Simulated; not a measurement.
# Ba2Co4O4, PBE +U: a self-consistent calculation at fixed positions

Program: an electronic-structure code (development build), plane waves with its own PAW datasets. The cell is a known structure type with other elements put in, then strained and with its atoms displaced. It was generated, and needn't be a real material.

## Input

Lengths are in Å, energies in eV and positions fractional. Keys for the starting density, mixing and convergence are left out.

```yaml
crystal:
  lattice:
    - [0.018107, 5.554769, -0.012638]
    - [5.595384, 0.018107, -0.037904]
    - [2.840078, 2.797552, -4.94251]
  atoms:
    - { symbol: Ba, position: [0.88024, 0.12298, 0.738545] }
    - { symbol: Ba, position: [0.112982, 0.862632, 0.262667] }
    - { symbol: Co, position: [0.510007, 0.520598, 0.997474] }
    - { symbol: Co, position: [0.491197, 0.018925, 0.499569] }
    - { symbol: Co, position: [0.001651, 0.498519, 0.993936] }
    - { symbol: Co, position: [0.504424, 0.513696, 0.489373] }
    - { symbol: O, position: [0.378952, 0.146602, 0.728134] }
    - { symbol: O, position: [0.118088, 0.396301, 0.227295] }
    - { symbol: O, position: [0.615697, 0.88284, 0.27084] }
    - { symbol: O, position: [0.861804, 0.628802, 0.767908] }
kpoints:
  mp_grid: { grid: [4, 4, 4], shift: [0.5, 0.0, 0.5] }
magnetization:
  spin_polarized: true
scf:
  occupations: { method: gaussian, width: 0.065 }
hamiltonian:
  pseudopotentials: { kind: paw }
  xc: pbe
  hubbard:
    projectors: all-electron-ortho-atomic
    sites: [{ species: Co, l: d, u_eff: 3.55 }]
basis:
  ecutwfc: 420
```

## Result

- Free energy: -34668.6539 eV per cell, -3466.8654 eV per atom (its zero depends on the PAW datasets)
- Energy extrapolated to zero smearing: -34668.6539 eV per cell
- Valence electrons: 112
- k-points at the start of the run: 32
- Spin: collinear
- Total spin moment of the cell: about 0.0 μB

Electrons near each atom are the smooth valence density's integral over a sphere (radii in Å: Ba 1.40, Co 1.39, O 0.95). The spheres may overlap, only waves up to 11 Å⁻¹ are summed, and the values aren't ionic charges. The spin moments are the program's own, from other spheres that don't overlap.

| Atom | Electrons | Spin moment, μB |
|---|---|---|
| Ba 1 | 7.44 | 0.00 |
| Ba 2 | 7.44 | 0.00 |
| Co 3 | 17.11 | -1.66 |
| Co 4 | 17.20 | -1.68 |
| Co 5 | 17.33 | 1.66 |
| Co 6 | 17.14 | 1.69 |
| O 7 | 5.78 | 0.00 |
| O 8 | 5.77 | 0.02 |
| O 9 | 5.76 | 0.00 |
| O 10 | 5.83 | -0.01 |

Long-wave Fourier components of the smooth valence density, as its integral over the cell times exp(-iG·r), in electrons:

| h k l | d, Å | Re | Im |
|---|---|---|---|
| 0 0 1 | 4.917 | -1.02 | -0.22 |
| 0 1 1 | 4.891 | -22.4 | 2.72 |
| 1 0 1 | 4.846 | 22.3 | 2.03 |
| 0 1 0 | 4.835 | -21.9 | 1.66 |
| 1 0 0 | 4.827 | -20.9 | 0.91 |
| 1 1 1 | 3.955 | -0.15 | -3.21 |
| 1 -1 0 | 3.929 | 0.04 | -0.45 |
| 1 1 2 | 3.101 | 10.4 | -2.93 |
| 1 -1 -1 | 3.079 | -10.9 | 1.40 |
| 1 1 0 | 3.063 | -11.1 | -1.78 |
| 1 -1 1 | 3.060 | 10.4 | 4.07 |
| 0 1 2 | 2.845 | -31.5 | -1.61 |
| 1 0 2 | 2.829 | -30.6 | -1.48 |
| 1 0 -1 | 2.817 | 29.7 | 0.26 |

This state isn't known to be the ground state.
